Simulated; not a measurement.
# Pb, PBE: a self-consistent calculation at fixed positions

Program: an electronic-structure code (development build), plane waves with its own PAW datasets. The system is an isolated atom, molecule or cluster in a periodic box.

## Input

Lengths are in Å, energies in eV and positions fractional. Keys for the starting density, mixing and convergence are left out.

```yaml
crystal:
  lattice:
    - [11.31738, 0.0, 0.0]
    - [0.0, 9.493842, 0.0]
    - [0.0, 0.0, 10.203838]
  atoms:
    - { symbol: Pb, position: [0.857204, 0.11879, 0.661098] }
kpoints:
  mp_grid: { grid: [1, 1, 1], shift: [0.0, 0.0, 0.0] }
magnetization:
  spin_polarized: false
scf:
  occupations: { method: fermi_dirac }
  lower_state_search: "off"
hamiltonian:
  pseudopotentials: { kind: paw }
  xc: pbe
basis:
  ecutwfc: 420
```

## Result

- Free energy: -11903.2310 eV per cell, -11903.2310 eV per atom (its zero depends on the PAW datasets)
- Energy extrapolated to zero smearing: -11903.0401 eV per cell
- Valence electrons: 14
- k-points at the start of the run: 1
- Spin: not polarised

Electrons near each atom are the smooth valence density's integral over a sphere (radii in Å: Pb 1.40). The spheres may overlap, only waves up to 11 Å⁻¹ are summed, and the values aren't ionic charges.

| Atom | Electrons |
|---|---|
| Pb 1 | 11.84 |

Long-wave Fourier components of the smooth valence density, as its integral over the cell times exp(-iG·r), in electrons:

| h k l | d, Å | Re | Im |
|---|---|---|---|
| 1 0 0 | 11.317 | 8.24 | 10.3 |
| 0 0 1 | 10.204 | -6.92 | 11.1 |
| 0 1 0 | 9.494 | 9.49 | -8.77 |
| 1 0 1 | 7.578 | -12.3 | 1.42 |
| 1 0 -1 | 7.578 | 4.11 | -11.7 |
| 1 1 0 | 7.274 | 12.1 | 1.84 |
| 1 -1 0 | 7.274 | -0.89 | 12.2 |
| 0 1 1 | 6.951 | 2.26 | 11.9 |
| 0 1 -1 | 6.951 | -11.7 | -3.18 |
| 1 1 1 | 5.923 | -7.51 | 8.74 |
| 1 1 -1 | 5.923 | -4.57 | -10.6 |
| 1 -1 1 | 5.923 | -9.30 | -6.80 |
| 1 -1 -1 | 5.923 | 10.2 | -5.38 |
| 2 0 0 | 5.659 | -2.51 | 11.0 |

This state isn't known to be the ground state.
